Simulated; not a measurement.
# Li4Cd2S8Ge2, PBE: a self-consistent calculation at fixed positions

Program: an electronic-structure code (development build), plane waves with its own PAW datasets. The cell is a crystal's, with a point defect. It was generated, and needn't be a real material. It carries a charge of -1 e.

## Input

Lengths are in Å, energies in eV and positions fractional. Keys for the starting density, mixing and convergence are left out.

```yaml
crystal:
  lattice:
    - [6.716322, -0.085944, -0.100349]
    - [-0.089977, 6.54351, -0.020795]
    - [-0.135541, -0.024872, 7.761503]
  atoms:
    - { symbol: Li, position: [0.059701, 0.864173, 0.889022] }
    - { symbol: Li, position: [0.53218, 0.17368, 0.388546] }
    - { symbol: Li, position: [0.539068, 0.692657, 0.116905] }
    - { symbol: Li, position: [0.042234, 0.335702, 0.60069] }
    - { symbol: Cd, position: [0.529381, 0.6877, 0.642692] }
    - { symbol: Cd, position: [0.043115, 0.323267, 0.134206] }
    - { symbol: S, position: [0.025363, 0.809181, 0.375106] }
    - { symbol: Ge, position: [0.518762, 0.180283, 0.884975] }
    - { symbol: Ge, position: [0.633311, 0.340345, 0.658935] }
    - { symbol: S, position: [0.149763, 0.657512, 0.154746] }
    - { symbol: S, position: [0.643626, 0.864118, 0.879108] }
    - { symbol: S, position: [0.147394, 0.121871, 0.384064] }
    - { symbol: S, position: [0.663768, 0.82269, 0.395186] }
    - { symbol: S, position: [0.161783, 0.208187, 0.888631] }
    - { symbol: S, position: [0.154494, 0.648364, 0.627861] }
    - { symbol: S, position: [0.660476, 0.323167, 0.125304] }
kpoints:
  mp_grid: { grid: [3, 3, 3], shift: [0.5, 0.5, 0.5] }
magnetization:
  spin_polarized: true
scf:
  occupations: { method: fermi_dirac, width: 0.0261 }
hamiltonian:
  pseudopotentials: { kind: paw }
  xc: pbe
total_charge: -1
basis:
  ecutwfc: 420
```

## Result

- Free energy: -33132.7744 eV per cell, -2070.7984 eV per atom (its zero depends on the PAW datasets)
- Energy extrapolated to zero smearing: -33132.7738 eV per cell
- Valence electrons: 129
- k-points at the start of the run: 14
- Spin: collinear
- Total spin moment of the cell: about 1.0 μB

Electrons near each atom are the smooth valence density's integral over a sphere (radii in Å: Li 1.40, Cd 1.40, S 1.32, Ge 1.40). The spheres may overlap, only waves up to 11 Å⁻¹ are summed, and the values aren't ionic charges. The spin moments are the program's own, from other spheres that don't overlap.

| Atom | Electrons | Spin moment, μB |
|---|---|---|
| Li 1 | 2.72 | 0.00 |
| Li 2 | 2.83 | 0.04 |
| Li 3 | 2.87 | 0.00 |
| Li 4 | 3.06 | 0.01 |
| Cd 5 | 19.21 | 0.02 |
| Cd 6 | 19.13 | 0.00 |
| S 7 | 5.30 | -0.02 |
| Ge 8 | 13.33 | 0.01 |
| Ge 9 | 13.21 | 0.17 |
| S 10 | 5.50 | 0.01 |
| S 11 | 5.54 | 0.02 |
| S 12 | 5.42 | 0.00 |
| S 13 | 5.39 | 0.01 |
| S 14 | 5.52 | 0.01 |
| S 15 | 5.32 | 0.01 |
| S 16 | 5.41 | 0.03 |

Long-wave Fourier components of the smooth valence density, as the integral over the cell of the density times exp(-iG·r), in electrons:

| h k l | d, Å | Re | Im |
|---|---|---|---|
| 0 0 1 | 7.758 | 2.31 | 12.4 |
| 1 0 0 | 6.712 | -13.9 | 4.37 |
| 0 1 0 | 6.542 | -11.5 | -13.6 |
| 1 0 -1 | 5.160 | 22.2 | 30.8 |
| 0 1 -1 | 5.019 | 10.5 | -22.5 |
| 1 0 1 | 4.996 | 0.77 | -42.3 |
| 0 1 1 | 4.984 | -2.38 | -25.7 |
| 1 -1 0 | 4.748 | -1.73 | 10.1 |
| 1 1 0 | 4.623 | -2.46 | -11.8 |
| 1 -1 -1 | 4.083 | -19.5 | -1.50 |
| 1 1 -1 | 4.020 | -11.1 | -5.93 |
| 1 -1 1 | 4.018 | 0.27 | 4.68 |
| 1 1 1 | 3.925 | -17.5 | 18.0 |
| 0 0 2 | 3.879 | -6.18 | -22.6 |

This state isn't known to be the ground state.
